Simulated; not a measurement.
# HgAg2I4, PBEsol with spin-orbit coupling: a self-consistent calculation at fixed positions

Program: an electronic-structure code (development build), plane waves with its own PAW datasets. The cell is strained, with displaced atoms. It was generated, and needn't be a real material.

## Input

Lengths are in Å, energies in eV and positions fractional. Keys for the starting density, mixing and convergence are left out.

```yaml
crystal:
  lattice:
    - [6.003682, -0.00491, -0.025278]
    - [-0.00491, 6.168389, -0.089836]
    - [-0.025278, -0.089836, 6.281315]
  atoms:
    - { symbol: Hg, position: [0.984696, 0.007511, 0.033651] }
    - { symbol: Ag, position: [0.987978, 0.517291, 0.45459] }
    - { symbol: Ag, position: [0.506383, 0.992786, 0.500123] }
    - { symbol: I, position: [0.267764, 0.29094, 0.200774] }
    - { symbol: I, position: [0.234536, 0.75043, 0.775003] }
    - { symbol: I, position: [0.663949, 0.738862, 0.216808] }
    - { symbol: I, position: [0.736534, 0.240741, 0.827963] }
kpoints:
  mp_grid: { grid: [3, 3, 3], shift: [0.5, 0.5, 0.0] }
magnetization:
  noncollinear: true
  spin_orbit: true
scf:
  occupations: { method: fermi_dirac }
hamiltonian:
  pseudopotentials: { kind: paw_fr }
  xc: pbesol
basis:
  ecutwfc: 420
```

## Result

- Free energy: -58498.4222 eV per cell, -8356.9175 eV per atom (its zero depends on the PAW datasets)
- Energy extrapolated to zero smearing: -58498.4221 eV per cell
- Valence electrons: 126
- k-points at the start of the run: 14
- Spin: spinor wavefunctions, with every site's spin moment under 0.01 μB

Electrons near each atom are the smooth valence density's integral over a sphere (radii in Å: Hg 1.40, Ag 1.40, I 1.40). The spheres may overlap, only waves up to 11 Å⁻¹ are summed, and the values aren't ionic charges.

| Atom | Electrons |
|---|---|
| Hg 1 | 18.82 |
| Ag 2 | 17.97 |
| Ag 3 | 18.06 |
| I 4 | 15.14 |
| I 5 | 15.13 |
| I 6 | 15.16 |
| I 7 | 15.21 |

Long-wave Fourier components of the smooth valence density, as its integral over the cell times exp(-iG·r), in electrons:

| h k l | d, Å | Re | Im |
|---|---|---|---|
| 0 0 1 | 6.279 | 0.63 | -9.34 |
| 0 1 0 | 6.167 | 13.8 | 2.26 |
| 1 0 0 | 6.003 | 8.41 | 1.66 |
| 0 1 -1 | 4.465 | 14.2 | -14.2 |
| 1 0 -1 | 4.357 | 13.1 | 1.62 |
| 0 1 1 | 4.338 | 13.3 | -2.48 |
| 1 0 1 | 4.322 | 14.3 | 2.72 |
| 1 -1 0 | 4.305 | -16.5 | 6.84 |
| 1 1 0 | 4.298 | -12.1 | 1.51 |
| 1 1 -1 | 3.590 | 48.2 | -41.0 |
| 1 -1 1 | 3.575 | 47.1 | -37.0 |
| 1 -1 -1 | 3.528 | 31.3 | 45.6 |
| 1 1 1 | 3.504 | 38.2 | 42.6 |
| 0 0 2 | 3.140 | 1.81 | 3.44 |

This state isn't known to be the ground state.
